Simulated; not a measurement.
# Ni5Y, RPBE +U: a self-consistent calculation at fixed positions

Program: an electronic-structure code (development build), plane waves with its own PAW datasets. The cell matches entry 1538662 of the Crystallography Open Database, at 0.989 times its volume per atom.

## Input

Lengths are in Å, energies in eV and positions fractional. Keys for the starting density, mixing and convergence are left out.

```yaml
crystal:
  lattice:
    - [4.8618301, 0.0, 0.0]
    - [-2.43091505, 4.21046442, 0.0]
    - [0.0, 0.0, 3.9651811]
  atoms:
    - { symbol: Ni, position: [0.5, 0.0, 0.5] }
    - { symbol: Ni, position: [0.5, 0.5, 0.5] }
    - { symbol: Ni, position: [0.0, 0.5, 0.5] }
    - { symbol: Ni, position: [0.3333, 0.6667, 0.0] }
    - { symbol: Ni, position: [0.6666, 0.3333, 0.0] }
    - { symbol: "Y", position: [0.0, 0.0, 0.0] }
kpoints:
  mp_grid: { grid: [4, 4, 5], shift: [0.0, 0.0, 0.0] }
magnetization:
  spin_polarized: false
scf:
  occupations: { method: fermi_dirac, width: 0.0161 }
  lower_state_search: "off"
hamiltonian:
  pseudopotentials: { kind: paw }
  xc: rpbe
  hubbard:
    projectors: all-electron-ortho-atomic
    sites: [{ species: Ni, l: d, u_eff: 1.57 }]
basis:
  ecutwfc: 420
```

## Result

- Free energy: -33077.1192 eV per cell, -5512.8532 eV per atom (its zero depends on the PAW datasets)
- Energy extrapolated to zero smearing: -33077.1134 eV per cell
- Valence electrons: 101
- k-points at the start of the run: 21
- Spin: not polarised

Electrons near each atom are the smooth valence density's integral over a sphere (radii in Å: Ni 1.38, Y 1.40). The spheres may overlap, only waves up to 11 Å⁻¹ are summed, and the values aren't ionic charges.

| Atom | Electrons |
|---|---|
| Ni 1 | 17.96 |
| Ni 2 | 17.96 |
| Ni 3 | 17.96 |
| Ni 4 | 17.96 |
| Ni 5 | 17.96 |
| Y 6 | 8.94 |

Eigenvalues of the Hubbard occupation matrices (for one spin):

- Ni 1 3d: 0.84 0.87 0.88 0.91 0.94
- Ni 2 3d: 0.84 0.87 0.88 0.91 0.94
- Ni 3 3d: 0.84 0.87 0.88 0.91 0.94
- Ni 4 3d: 0.85 0.85 0.91 0.93 0.93
- Ni 5 3d: 0.85 0.85 0.91 0.93 0.93

Long-wave Fourier components of the smooth valence density, as its integral over the cell times exp(-iG·r), in electrons:

| h k l | d, Å | Re | Im |
|---|---|---|---|
| 1 0 0 | 4.210 | -23.8 | 0.00 |
| 1 -1 0 | 4.210 | -23.8 | 0.00 |
| 0 1 0 | 4.210 | -23.8 | 0.00 |
| 0 0 1 | 3.965 | -8.25 | 0.00 |
| 1 0 1 | 2.887 | 5.00 | 0.00 |
| 1 0 -1 | 2.887 | 5.00 | 0.00 |
| 1 -1 1 | 2.887 | 5.00 | 0.00 |
| 1 -1 -1 | 2.887 | 5.00 | 0.00 |
| 0 1 1 | 2.887 | 5.01 | 0.00 |
| 0 1 -1 | 2.887 | 5.01 | 0.00 |
| 2 -1 0 | 2.431 | 16.0 | 0.02 |
| 1 1 0 | 2.431 | 16.0 | 0.01 |
| 1 -2 0 | 2.431 | 16.0 | 0.01 |
| 2 0 0 | 2.105 | 24.9 | -0.01 |

This state isn't known to be the ground state.
